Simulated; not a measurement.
# F6TlCs3, BLYP: a self-consistent calculation at fixed positions

Program: an electronic-structure code (development build), plane waves with its own PAW datasets. The cell matches entry 1529658 of the Crystallography Open Database, at 1.036 times its volume per atom.

## Input

Lengths are in Å, energies in eV and positions fractional. Keys for the starting density, mixing and convergence are left out.

```yaml
crystal:
  lattice:
    - [0.0, 6.869657, 0.0]
    - [6.869657, 0.0, 0.0]
    - [3.434828, 3.434828, -4.876546]
  atoms:
    - { symbol: F, position: [0.0, 0.29, 0.0] }
    - { symbol: F, position: [0.29, 0.0, 0.0] }
    - { symbol: F, position: [0.0, 0.71, 0.0] }
    - { symbol: F, position: [0.71, 0.0, 0.0] }
    - { symbol: Tl, position: [0.0, 0.0, 0.0] }
    - { symbol: F, position: [0.21, 0.21, 0.58] }
    - { symbol: F, position: [0.79, 0.79, 0.42] }
    - { symbol: Cs, position: [0.5, 0.5, 0.0] }
    - { symbol: Cs, position: [0.75, 0.25, 0.5] }
    - { symbol: Cs, position: [0.25, 0.75, 0.5] }
kpoints:
  mp_grid: { grid: [3, 3, 4], shift: [0.0, 0.0, 0.5] }
magnetization:
  spin_polarized: false
scf:
  occupations: { method: fermi_dirac }
  lower_state_search: "off"
hamiltonian:
  pseudopotentials: { kind: paw }
  xc: blyp
basis:
  ecutwfc: 420
```

## Result

- Free energy: -33410.3301 eV per cell, -3341.0330 eV per atom (its zero depends on the PAW datasets)
- Energy extrapolated to zero smearing: -33410.3301 eV per cell
- Valence electrons: 82
- k-points at the start of the run: 12
- Spin: not polarised

Electrons near each atom are the smooth valence density's integral over a sphere (radii in Å: F 0.96, Tl 1.40, Cs 1.40). The spheres may overlap, only waves up to 11 Å⁻¹ are summed, and the values aren't ionic charges.

| Atom | Electrons |
|---|---|
| F 1 | 6.75 |
| F 2 | 6.75 |
| F 3 | 6.75 |
| F 4 | 6.75 |
| Tl 5 | 11.99 |
| F 6 | 6.73 |
| F 7 | 6.73 |
| Cs 8 | 6.68 |
| Cs 9 | 6.70 |
| Cs 10 | 6.70 |

Long-wave Fourier components of the smooth valence density, as its integral over the cell times exp(-iG·r), in electrons:

| h k l | d, Å | Re | Im |
|---|---|---|---|
| 0 1 0 | 5.616 | 17.5 | 0.00 |
| 0 1 1 | 5.616 | 17.5 | 0.00 |
| 1 0 0 | 5.616 | 17.5 | 0.00 |
| 1 0 1 | 5.616 | 17.5 | 0.00 |
| 0 0 1 | 4.877 | 18.7 | 0.00 |
| 1 -1 0 | 4.858 | 10.5 | 0.00 |
| 1 1 1 | 4.858 | 10.5 | 0.00 |
| 1 1 0 | 3.442 | 2.94 | 0.00 |
| 1 1 2 | 3.442 | 2.94 | 0.00 |
| 1 -1 1 | 3.442 | 2.94 | 0.00 |
| 1 -1 -1 | 3.442 | 2.94 | 0.00 |
| 0 2 1 | 3.435 | 32.7 | 0.00 |
| 2 0 1 | 3.435 | 32.7 | 0.00 |
| 0 1 2 | 2.939 | 4.60 | 0.00 |

This state isn't known to be the ground state.
